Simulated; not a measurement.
# NiSnF6, a composed functional: a self-consistent calculation at fixed positions

Program: an electronic-structure code (development build), plane waves with its own PAW datasets. The cell is strained, with displaced atoms. It was generated, and needn't be a real material.

## Input

Lengths are in Å, energies in eV and positions fractional. Keys for the starting density, mixing and convergence are left out.

```yaml
crystal:
  lattice:
    - [2.632267, 4.518491, 0.00444]
    - [-2.652846, 4.530372, 0.010928]
    - [-2.651764, 1.521982, 4.679723]
  atoms:
    - { symbol: Ni, position: [0.522666, 0.9944, 0.487457] }
    - { symbol: Sn, position: [0.962831, 0.98931, 0.953554] }
    - { symbol: F, position: [0.414211, 0.559182, 0.252586] }
    - { symbol: F, position: [0.988601, 0.207006, 0.259674] }
    - { symbol: F, position: [0.835891, 0.772126, 0.270178] }
    - { symbol: F, position: [0.648988, 0.365343, 0.774999] }
    - { symbol: F, position: [0.021996, 0.787118, 0.780846] }
    - { symbol: F, position: [0.186753, 0.221418, 0.719318] }
kpoints:
  mp_grid: { grid: [4, 5, 4], shift: [0.5, 0.0, 0.0] }
magnetization:
  spin_polarized: false
scf:
  occupations: { method: fermi_dirac }
  lower_state_search: "off"
hamiltonian:
  pseudopotentials: { kind: paw }
  xc: { exchange: { rpbe: 0.13, slater: 0.87 }, correlation: pbe }
basis:
  ecutwfc: 420
```

## Result

- Free energy: -16324.2929 eV per cell, -2040.5366 eV per atom (its zero depends on the PAW datasets)
- Energy extrapolated to zero smearing: -16324.0926 eV per cell
- Valence electrons: 74
- k-points at the start of the run: 40
- Spin: not polarised

Electrons near each atom are the smooth valence density's integral over a sphere (radii in Å: Ni 1.38, Sn 1.40, F 0.96). The spheres may overlap, only waves up to 11 Å⁻¹ are summed, and the values aren't ionic charges.

| Atom | Electrons |
|---|---|
| Ni 1 | 16.55 |
| Sn 2 | 14.60 |
| F 3 | 6.57 |
| F 4 | 6.51 |
| F 5 | 6.67 |
| F 6 | 6.98 |
| F 7 | 6.85 |
| F 8 | 6.60 |

Long-wave Fourier components of the smooth valence density, as the integral over the cell of the density times exp(-iG·r), in electrons:

| h k l | d, Å | Re | Im |
|---|---|---|---|
| 0 0 1 | 4.674 | -5.70 | 1.44 |
| 0 1 1 | 4.352 | 0.78 | 4.74 |
| 1 0 0 | 4.331 | 3.84 | 5.40 |
| 1 1 0 | 4.301 | 1.21 | 5.49 |
| 0 1 0 | 3.823 | 19.3 | -1.15 |
| 1 0 -1 | 3.820 | 19.2 | -3.42 |
| 1 1 1 | 3.807 | 22.4 | 6.09 |
| 0 1 2 | 2.787 | 19.4 | 8.16 |
| 1 0 1 | 2.777 | 22.3 | 4.54 |
| 1 1 -1 | 2.767 | 24.8 | -0.96 |
| 1 -1 -1 | 2.643 | 1.94 | -1.73 |
| 1 2 1 | 2.625 | 10.2 | 5.94 |
| 2 1 0 | 2.615 | 7.59 | 2.52 |
| 1 0 -2 | 2.388 | -8.02 | -0.86 |

This state isn't known to be the ground state. Spin polarisation was switched off, and a magnetic state may lie much lower.
